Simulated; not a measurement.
# BrAg, PBE: a self-consistent calculation at fixed positions

Program: an electronic-structure code (development build), plane waves with its own PAW datasets. The cell matches entry 9011682 of the Crystallography Open Database, at 0.977 times its volume per atom.

## Input

Lengths are in Å, energies in eV and positions fractional. Keys for the starting density, mixing and convergence are left out.

```yaml
crystal:
  lattice:
    - [0.0, 2.863277, 2.863277]
    - [2.863277, 0.0, 2.863277]
    - [2.863277, 2.863277, 0.0]
  atoms:
    - { symbol: Br, position: [0.5, 0.5, 0.5] }
    - { symbol: Ag, position: [0.0, 0.0, 0.0] }
kpoints:
  mp_grid: { grid: [5, 5, 5], shift: [0.0, 0.0, 0.0] }
magnetization:
  spin_polarized: false
scf:
  occupations: { method: fermi_dirac }
  lower_state_search: "off"
hamiltonian:
  pseudopotentials: { kind: paw }
  xc: pbe
basis:
  ecutwfc: 420
```

## Result

- Free energy: -10374.3387 eV per cell, -5187.1693 eV per atom (its zero depends on the PAW datasets)
- Energy extrapolated to zero smearing: -10374.3379 eV per cell
- Valence electrons: 26
- k-points at the start of the run: 10
- Spin: not polarised

Electrons near each atom are the smooth valence density's integral over a sphere (radii in Å: Br 1.40, Ag 1.40). The spheres may overlap, only waves up to 11 Å⁻¹ are summed, and the values aren't ionic charges.

| Atom | Electrons |
|---|---|
| Br 1 | 6.09 |
| Ag 2 | 17.89 |

Long-wave Fourier components of the smooth valence density, as its integral over the cell times exp(-iG·r), in electrons:

| h k l | d, Å | Re | Im |
|---|---|---|---|
| 0 0 1 | 3.306 | 10.1 | 0.00 |
| 0 1 0 | 3.306 | 10.1 | 0.00 |
| 1 0 0 | 3.306 | 10.1 | 0.00 |
| 1 1 1 | 3.306 | 10.1 | 0.00 |
| 0 1 1 | 2.863 | 14.8 | 0.00 |
| 1 0 1 | 2.863 | 14.8 | 0.00 |
| 1 1 0 | 2.863 | 14.8 | 0.00 |
| 0 1 -1 | 2.025 | 9.40 | 0.00 |
| 1 0 -1 | 2.025 | 9.40 | 0.00 |
| 1 1 2 | 2.025 | 9.40 | 0.00 |
| 1 2 1 | 2.025 | 9.40 | 0.00 |
| 1 -1 0 | 2.025 | 9.40 | 0.00 |
| 2 1 1 | 2.025 | 9.40 | 0.00 |
| 1 1 -1 | 1.727 | 6.54 | 0.00 |

This state isn't known to be the ground state.
